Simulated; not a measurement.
# Pt2ZnSr2, r2SCAN: a self-consistent calculation at fixed positions

Program: an electronic-structure code (development build), plane waves with its own PAW datasets. The cell is a known structure type with other elements put in, then strained and with its atoms displaced. It was generated, and needn't be a real material.

## Input

Lengths are in Å, energies in eV and positions fractional. Keys for the starting density, mixing and convergence are left out.

```yaml
crystal:
  lattice:
    - [-2.155072, 2.944682, 4.42279]
    - [4.431945, -0.011773, 0.068054]
    - [2.139747, 2.809844, -4.34329]
  atoms:
    - { symbol: Pt, position: [0.81208, 0.478869, 0.771054] }
    - { symbol: Pt, position: [0.293183, 0.605883, 0.293056] }
    - { symbol: Zn, position: [0.016828, 0.964634, 0.019669] }
    - { symbol: Sr, position: [0.70145, 0.221989, 0.307571] }
    - { symbol: Sr, position: [0.329185, 0.831314, 0.659883] }
kpoints:
  mp_grid: { grid: [4, 5, 4], shift: [0.5, 0.0, 0.0] }
magnetization:
  spin_polarized: false
scf:
  occupations: { method: fermi_dirac }
  lower_state_search: "off"
hamiltonian:
  pseudopotentials: { kind: paw }
  xc: r2scan
basis:
  ecutwfc: 500
```

## Result

- Free energy: -35512.0386 eV per cell, -7102.4077 eV per atom (its zero depends on the PAW datasets)
- Energy extrapolated to zero smearing: -35512.0031 eV per cell
- Valence electrons: 68
- k-points at the start of the run: 40
- Spin: not polarised

Electrons near each atom are the smooth valence density's integral over a sphere (radii in Å: Pt 1.40, Zn 1.40, Sr 1.40). The spheres may overlap, only waves up to 11 Å⁻¹ are summed, and the values aren't ionic charges.

| Atom | Electrons |
|---|---|
| Pt 1 | 17.06 |
| Pt 2 | 17.23 |
| Zn 3 | 11.64 |
| Sr 4 | 8.16 |
| Sr 5 | 8.29 |

Long-wave Fourier components of the smooth valence density, as its integral over the cell times exp(-iG·r), in electrons:

| h k l | d, Å | Re | Im |
|---|---|---|---|
| 1 0 0 | 4.882 | 6.39 | -1.10 |
| 0 0 1 | 4.760 | 1.88 | -1.46 |
| 1 0 -1 | 4.414 | 29.7 | -1.76 |
| 0 1 0 | 4.010 | -10.5 | 8.05 |
| 1 -1 -1 | 3.911 | -7.45 | -5.29 |
| 1 -1 0 | 3.520 | -13.5 | -3.01 |
| 0 1 1 | 3.500 | 8.38 | -3.49 |
| 1 0 1 | 2.876 | -1.16 | 8.77 |
| 1 1 0 | 2.800 | 19.8 | -4.55 |
| 0 1 -1 | 2.762 | 6.65 | 1.56 |
| 2 -1 -1 | 2.742 | 1.76 | -0.94 |
| 1 -1 -2 | 2.689 | 22.7 | 2.49 |
| 2 0 -1 | 2.650 | 18.2 | -4.47 |
| 1 0 -2 | 2.591 | 11.0 | -1.31 |

This state isn't known to be the ground state.
